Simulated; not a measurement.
# CaCuIr2, PBE: a self-consistent calculation at fixed positions

Program: an electronic-structure code (development build), plane waves with its own PAW datasets. The cell is a known structure type with other elements put in, at an estimated volume. It was generated, and needn't be a real material.

## Input

Lengths are in Å, energies in eV and positions fractional. Keys for the starting density, mixing and convergence are left out.

```yaml
crystal:
  lattice:
    - [4.225301, 0.0, 0.0]
    - [0.0, 4.225301, 0.0]
    - [0.0, 0.0, 3.481509]
  atoms:
    - { symbol: Ca, position: [0.5, 0.5, 0.5] }
    - { symbol: Cu, position: [0.0, 0.0, 0.0] }
    - { symbol: Ir, position: [0.0, 0.5, 0.0] }
    - { symbol: Ir, position: [0.5, 0.0, 0.0] }
kpoints:
  mp_grid: { grid: [4, 4, 5], shift: [0.0, 0.0, 0.5] }
magnetization:
  spin_polarized: false
scf:
  occupations: { method: fermi_dirac }
  lower_state_search: "off"
hamiltonian:
  pseudopotentials: { kind: paw }
  xc: pbe
basis:
  ecutwfc: 420
```

## Result

- Free energy: -32306.8156 eV per cell, -8076.7039 eV per atom (its zero depends on the PAW datasets)
- Energy extrapolated to zero smearing: -32306.7437 eV per cell
- Valence electrons: 63
- k-points at the start of the run: 18
- Spin: not polarised

Electrons near each atom are the smooth valence density's integral over a sphere (radii in Å: Ca 1.40, Cu 1.40, Ir 1.40). The spheres may overlap, only waves up to 11 Å⁻¹ are summed, and the values aren't ionic charges.

| Atom | Electrons |
|---|---|
| Ca 1 | 9.03 |
| Cu 2 | 20.63 |
| Ir 3 | 16.47 |
| Ir 4 | 16.47 |

Long-wave Fourier components of the smooth valence density, as its integral over the cell times exp(-iG·r), in electrons:

| h k l | d, Å | Re | Im |
|---|---|---|---|
| 0 1 0 | 4.225 | 9.15 | 0.00 |
| 1 0 0 | 4.225 | 9.15 | 0.00 |
| 0 0 1 | 3.482 | 31.7 | 0.00 |
| 1 1 0 | 2.988 | 0.29 | 0.00 |
| 1 -1 0 | 2.988 | 0.29 | 0.00 |
| 0 1 1 | 2.687 | 18.8 | 0.00 |
| 0 1 -1 | 2.687 | 18.8 | 0.00 |
| 1 0 1 | 2.687 | 18.8 | 0.00 |
| 1 0 -1 | 2.687 | 18.8 | 0.00 |
| 1 1 1 | 2.267 | -5.94 | 0.00 |
| 1 1 -1 | 2.267 | -5.94 | 0.00 |
| 1 -1 1 | 2.267 | -5.94 | 0.00 |
| 1 -1 -1 | 2.267 | -5.94 | 0.00 |
| 0 2 0 | 2.113 | 28.2 | 0.00 |

This state isn't known to be the ground state.
